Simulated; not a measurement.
# C2AsH5, r2SCAN0: a self-consistent calculation at fixed positions

Program: an electronic-structure code (development build), plane waves with its own PAW datasets. The system is an isolated atom, molecule or cluster in a periodic box.

## Input

Lengths are in Å, energies in eV and positions fractional. Keys for the starting density, mixing and convergence are left out.

```yaml
crystal:
  lattice:
    - [13.412112, 0.0, 0.0]
    - [0.0, 15.180738, 0.0]
    - [0.0, 0.0, 12.922181]
  atoms:
    - { symbol: C, position: [0.536486735, 0.426841923, 0.487389343] }
    - { symbol: C, position: [0.470991225, 0.485171885, 0.517376809] }
    - { symbol: As, position: [0.491672021, 0.61270078, 0.49144497] }
    - { symbol: H, position: [0.599433621, 0.442555881, 0.447139784] }
    - { symbol: H, position: [0.51844212, 0.353898547, 0.50972516] }
    - { symbol: H, position: [0.400566379, 0.468829637, 0.562471182] }
    - { symbol: H, position: [0.40701833, 0.623605961, 0.415753432] }
    - { symbol: H, position: [0.445711447, 0.646101453, 0.584246568] }
kpoints:
  mp_grid: { grid: [1, 1, 1], shift: [0, 0, 0] }
magnetization:
  spin_polarized: false
scf:
  occupations: { method: fermi_dirac }
hamiltonian:
  pseudopotentials: { kind: paw }
  xc: r2scan0
basis:
  ecutwfc: 500
```

## Result

- Free energy: -5445.0763 eV per cell, -680.6345 eV per atom (its zero depends on the PAW datasets)
- Valence electrons: 28
- k-points at the start of the run: 1
- Spin: not polarised

Electrons near each atom are the smooth valence density's integral over a sphere (radii in Å: C 1.06, As 1.40, H 0.66). The spheres may overlap, only waves up to 11 Å⁻¹ are summed, and the values aren't ionic charges.

| Atom | Electrons |
|---|---|
| C 1 | 4.62 |
| C 2 | 4.42 |
| As 3 | 14.57 |
| H 4 | 0.96 |
| H 5 | 0.78 |
| H 6 | 0.82 |
| H 7 | 0.71 |
| H 8 | 0.76 |

Long-wave Fourier components of the smooth valence density, as the integral over the cell of the density times exp(-iG·r), in electrons:

| h k l | d, Å | Re | Im |
|---|---|---|---|
| 0 1 0 | 15.181 | -22.4 | 7.66 |
| 1 0 0 | 13.412 | -26.5 | -1.29 |
| 0 0 1 | 12.922 | -26.8 | -0.58 |
| 1 1 0 | 10.051 | 22.7 | -6.46 |
| 1 -1 0 | 10.051 | 19.6 | 8.44 |
| 0 1 1 | 9.840 | 21.8 | -6.92 |
| 0 1 -1 | 9.840 | 21.0 | -7.72 |
| 1 0 1 | 9.306 | 25.8 | 1.66 |
| 1 0 -1 | 9.306 | 25.1 | 0.61 |
| 1 1 1 | 7.934 | -22.4 | 5.71 |
| 1 1 -1 | 7.934 | -21.1 | 6.81 |
| 1 -1 1 | 7.934 | -18.9 | -8.20 |
| 1 -1 -1 | 7.934 | -18.9 | -7.84 |
| 0 2 0 | 7.590 | 9.06 | -10.2 |

This state isn't known to be the ground state.
